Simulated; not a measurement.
# Sr3Sb3Na3, r2SCAN: a self-consistent calculation at fixed positions

Program: an electronic-structure code (development build), plane waves with its own PAW datasets. The cell is a known structure type with other elements put in, at an estimated volume. It was generated, and needn't be a real material.

## Input

Lengths are in Å, energies in eV and positions fractional. Keys for the starting density, mixing and convergence are left out.

```yaml
crystal:
  lattice:
    - [4.004676, 6.936299, 0.0]
    - [-4.004676, 6.936299, 0.0]
    - [0.0, 0.0, 4.690622]
  atoms:
    - { symbol: Sr, position: [0.58365, 0.41635, 0.5] }
    - { symbol: Sr, position: [0.41635, 0.0, 0.5] }
    - { symbol: Sr, position: [0.0, 0.58365, 0.5] }
    - { symbol: Sb, position: [0.0, 0.0, 0.5] }
    - { symbol: Sb, position: [0.33333, 0.33334, 0.0] }
    - { symbol: Sb, position: [0.66667, 0.66666, 0.0] }
    - { symbol: Na, position: [0.24098, 0.75902, 0.0] }
    - { symbol: Na, position: [0.75902, 0.0, 0.0] }
    - { symbol: Na, position: [0.0, 0.24098, 0.0] }
kpoints:
  mp_grid: { grid: [3, 3, 4], shift: [0.0, 0.0, 0.5] }
magnetization:
  spin_polarized: false
scf:
  occupations: { method: fermi_dirac, width: 0.0728 }
  lower_state_search: "off"
hamiltonian:
  pseudopotentials: { kind: paw }
  xc: r2scan
basis:
  ecutwfc: 500
```

## Result

- Free energy: -34637.5950 eV per cell, -3848.6217 eV per atom (its zero depends on the PAW datasets)
- Energy extrapolated to zero smearing: -34637.5950 eV per cell
- Valence electrons: 102
- k-points at the start of the run: 6
- Spin: not polarised

Electrons near each atom are the smooth valence density's integral over a sphere (radii in Å: Sr 1.40, Sb 1.40, Na 1.40). The spheres may overlap, only waves up to 11 Å⁻¹ are summed, and the values aren't ionic charges.

| Atom | Electrons |
|---|---|
| Sr 1 | 8.03 |
| Sr 2 | 8.03 |
| Sr 3 | 8.03 |
| Sb 4 | 13.28 |
| Sb 5 | 13.29 |
| Sb 6 | 13.29 |
| Na 7 | 8.37 |
| Na 8 | 8.37 |
| Na 9 | 8.37 |

Long-wave Fourier components of the smooth valence density, as its integral over the cell times exp(-iG·r), in electrons:

| h k l | d, Å | Re | Im |
|---|---|---|---|
| 0 1 0 | 6.936 | 3.19 | 0.00 |
| 1 0 0 | 6.936 | 3.19 | 0.00 |
| 1 1 0 | 6.936 | 3.19 | 0.00 |
| 0 0 1 | 4.691 | 14.7 | 0.00 |
| 1 -1 0 | 4.005 | 19.3 | 2.41 |
| 1 2 0 | 4.005 | 19.3 | 2.41 |
| 2 1 0 | 4.005 | 19.3 | -2.41 |
| 0 1 1 | 3.886 | -9.24 | 0.00 |
| 0 1 -1 | 3.886 | -9.24 | 0.00 |
| 1 0 1 | 3.886 | -9.24 | 0.00 |
| 1 0 -1 | 3.886 | -9.24 | 0.00 |
| 1 1 1 | 3.886 | -9.24 | 0.00 |
| 1 1 -1 | 3.886 | -9.24 | 0.00 |
| 0 2 0 | 3.468 | 3.79 | 0.00 |

This state isn't known to be the ground state.
